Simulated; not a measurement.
# CaMg2Bi2, PBE: a self-consistent calculation at fixed positions

Program: an electronic-structure code (development build), plane waves with its own PAW datasets. The cell is strained, with displaced atoms. It was generated, and needn't be a real material.

## Input

Lengths are in Å, energies in eV and positions fractional. Keys for the starting density, mixing and convergence are left out.

```yaml
crystal:
  lattice:
    - [4.730612, -0.09115, -0.058502]
    - [-2.444244, 4.065815, -0.001047]
    - [-0.09476, -0.056668, 8.018312]
  atoms:
    - { symbol: Ca, position: [0.00552, 0.036438, 0.991736] }
    - { symbol: Mg, position: [0.316212, 0.626115, 0.637375] }
    - { symbol: Mg, position: [0.656311, 0.332327, 0.35462] }
    - { symbol: Bi, position: [0.334016, 0.639144, 0.235406] }
    - { symbol: Bi, position: [0.640886, 0.371709, 0.768807] }
kpoints:
  mp_grid: { grid: [5, 5, 3], shift: [0.0, 0.0, 0.0] }
magnetization:
  spin_polarized: false
scf:
  occupations: { method: fermi_dirac }
  lower_state_search: "off"
hamiltonian:
  pseudopotentials: { kind: paw }
  xc: pbe
basis:
  ecutwfc: 420
```

## Result

- Free energy: -30459.7687 eV per cell, -6091.9537 eV per atom (its zero depends on the PAW datasets)
- Energy extrapolated to zero smearing: -30459.7660 eV per cell
- Valence electrons: 60
- k-points at the start of the run: 38
- Spin: not polarised

Electrons near each atom are the smooth valence density's integral over a sphere (radii in Å: Ca 1.40, Mg 1.40, Bi 1.40). The spheres may overlap, only waves up to 11 Å⁻¹ are summed, and the values aren't ionic charges.

| Atom | Electrons |
|---|---|
| Ca 1 | 8.41 |
| Mg 2 | 8.87 |
| Mg 3 | 8.85 |
| Bi 4 | 13.06 |
| Bi 5 | 13.07 |

Long-wave Fourier components of the smooth valence density, as its integral over the cell times exp(-iG·r), in electrons:

| h k l | d, Å | Re | Im |
|---|---|---|---|
| 0 0 1 | 8.016 | 0.02 | 0.13 |
| 1 -1 0 | 4.146 | -4.52 | 1.07 |
| 0 1 0 | 4.018 | -16.6 | -2.33 |
| 0 0 2 | 4.008 | -16.7 | 1.10 |
| 1 0 0 | 4.006 | -12.5 | -1.82 |
| 1 -1 -1 | 3.703 | 2.05 | -2.55 |
| 1 -1 1 | 3.662 | 17.4 | 3.54 |
| 1 0 -1 | 3.625 | 15.0 | 0.42 |
| 0 1 -1 | 3.614 | 5.87 | 0.12 |
| 0 1 1 | 3.570 | 15.2 | -2.29 |
| 1 0 1 | 3.543 | 4.73 | 0.68 |
| 1 -1 -2 | 2.901 | -5.45 | 1.62 |
| 1 0 -2 | 2.875 | 29.5 | 0.89 |
| 1 -1 2 | 2.862 | 25.0 | 2.20 |

This state isn't known to be the ground state.
